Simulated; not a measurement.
# MnSnNi2, r2SCAN: a self-consistent calculation at fixed positions

Program: an electronic-structure code (development build), plane waves with its own PAW datasets. The cell is a known structure type with other elements put in, at an estimated volume. It was generated, and needn't be a real material.

## Input

Lengths are in Å, energies in eV and positions fractional. Keys for the starting density, mixing and convergence are left out.

```yaml
crystal:
  lattice:
    - [0.0, 3.060029, 3.060029]
    - [3.060029, 0.0, 3.060029]
    - [3.060029, 3.060029, 0.0]
  atoms:
    - { symbol: Mn, position: [0.5, 0.5, 0.5] }
    - { symbol: Sn, position: [0.0, 0.0, 0.0] }
    - { symbol: Ni, position: [0.25, 0.25, 0.25] }
    - { symbol: Ni, position: [0.75, 0.75, 0.75] }
kpoints:
  mp_grid: { grid: [5, 5, 5], shift: [0.0, 0.0, 0.0] }
magnetization:
  spin_polarized: false
scf:
  occupations: { method: cold, width: 0.0775 }
  lower_state_search: "off"
hamiltonian:
  pseudopotentials: { kind: paw }
  xc: r2scan
basis:
  ecutwfc: 500
```

## Result

- Free energy: -21631.3727 eV per cell, -5407.8432 eV per atom (its zero depends on the PAW datasets)
- Energy extrapolated to zero smearing: -21631.3768 eV per cell
- Valence electrons: 65
- k-points at the start of the run: 10
- Spin: not polarised

Electrons near each atom are the smooth valence density's integral over a sphere (radii in Å: Mn 1.40, Sn 1.40, Ni 1.38). The spheres may overlap, only waves up to 11 Å⁻¹ are summed, and the values aren't ionic charges.

| Atom | Electrons |
|---|---|
| Mn 1 | 14.41 |
| Sn 2 | 12.48 |
| Ni 3 | 17.65 |
| Ni 4 | 17.65 |

Long-wave Fourier components of the smooth valence density, as its integral over the cell times exp(-iG·r), in electrons:

| h k l | d, Å | Re | Im |
|---|---|---|---|
| 0 0 1 | 3.533 | -2.14 | 0.00 |
| 0 1 0 | 3.533 | -2.14 | 0.00 |
| 1 0 0 | 3.533 | -2.14 | 0.00 |
| 1 1 1 | 3.533 | -2.14 | 0.00 |
| 0 1 1 | 3.060 | -8.76 | 0.00 |
| 1 0 1 | 3.060 | -8.76 | 0.00 |
| 1 1 0 | 3.060 | -8.76 | 0.00 |
| 0 1 -1 | 2.164 | 36.1 | 0.00 |
| 1 0 -1 | 2.164 | 36.1 | 0.00 |
| 1 1 2 | 2.164 | 36.1 | 0.00 |
| 1 2 1 | 2.164 | 36.1 | 0.00 |
| 1 -1 0 | 2.164 | 36.1 | 0.00 |
| 2 1 1 | 2.164 | 36.1 | 0.00 |
| 0 1 2 | 1.845 | -2.18 | 0.00 |

This state isn't known to be the ground state.
